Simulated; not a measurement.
# Hg8Sr2, a composed functional: a self-consistent calculation at fixed positions

Program: an electronic-structure code (development build), plane waves with its own PAW datasets. The cell is a known structure type with other elements put in, at an estimated volume. It was generated, and needn't be a real material.

## Input

Lengths are in Å, energies in eV and positions fractional. Keys for the starting density, mixing and convergence are left out.

```yaml
crystal:
  lattice:
    - [0.0, 5.12257, 0.0]
    - [5.939156, -2.561285, 0.0]
    - [-1.581851, 2.561285, -8.933796]
  atoms:
    - { symbol: Hg, position: [0.40451, 0.25814, 0.44912] }
    - { symbol: Hg, position: [0.59549, 0.74186, 0.55088] }
    - { symbol: Hg, position: [0.15147, 0.26137, 0.95843] }
    - { symbol: Hg, position: [0.84853, 0.73863, 0.04157] }
    - { symbol: Hg, position: [0.12513, 0.92911, 0.67885] }
    - { symbol: Hg, position: [0.87487, 0.07089, 0.32115] }
    - { symbol: Hg, position: [0.55169, 0.21847, 0.11509] }
    - { symbol: Hg, position: [0.44831, 0.78153, 0.88491] }
    - { symbol: Sr, position: [0.18161, 0.65051, 0.28729] }
    - { symbol: Sr, position: [0.81839, 0.34949, 0.71271] }
kpoints:
  mp_grid: { grid: [3, 2, 1], shift: [0, 0, 0] }
magnetization:
  spin_polarized: false
scf:
  occupations: { method: fermi_dirac }
hamiltonian:
  pseudopotentials: { kind: paw }
  xc:
    exchange: pbe
    correlation: pbe
    exx: { coeff: 0.207, omega: 0.308 }
basis:
  ecutwfc: 420
```

## Result

The hybrid ran on the mesh above. Its free energy and density were then corrected to a 4×3×2 mesh, by adding the change that a PBE run showed between the two meshes.

- Free energy: -117625.1581 eV per cell, -11762.5158 eV per atom (its zero depends on the PAW datasets)
- Valence electrons: 180
- k-points at the start of the run: 4
- Spin: not polarised

Electrons near each atom are the smooth valence density's integral over a sphere (radii in Å: Hg 1.40, Sr 1.40). The spheres may overlap, only waves up to 11 Å⁻¹ are summed, and the values aren't ionic charges.

| Atom | Electrons |
|---|---|
| Hg 1 | 18.62 |
| Hg 2 | 18.62 |
| Hg 3 | 18.59 |
| Hg 4 | 18.59 |
| Hg 5 | 18.60 |
| Hg 6 | 18.60 |
| Hg 7 | 18.56 |
| Hg 8 | 18.56 |
| Sr 9 | 7.95 |
| Sr 10 | 7.95 |

Long-wave Fourier components of the smooth valence density, as its integral over the cell times exp(-iG·r), in electrons:

| h k l | d, Å | Re | Im |
|---|---|---|---|
| 0 0 1 | 8.934 | 8.49 | 0.00 |
| 0 1 0 | 5.848 | 25.2 | 0.00 |
| 0 1 -1 | 5.338 | 18.7 | 0.00 |
| 1 0 0 | 4.618 | -10.2 | 0.00 |
| 1 -1 1 | 4.618 | -10.2 | 0.00 |
| 0 1 1 | 4.543 | -31.4 | 0.00 |
| 0 0 2 | 4.467 | 25.6 | 0.00 |
| 1 0 1 | 4.462 | 25.8 | 0.00 |
| 1 -1 0 | 4.462 | 25.8 | 0.00 |
| 0 1 -2 | 3.892 | -22.4 | 0.00 |
| 1 0 -1 | 3.818 | -7.34 | 0.00 |
| 1 -1 2 | 3.818 | -7.30 | 0.00 |
| 1 0 2 | 3.567 | -5.58 | 0.00 |
| 1 -1 -1 | 3.567 | -5.61 | 0.00 |

This state isn't known to be the ground state.
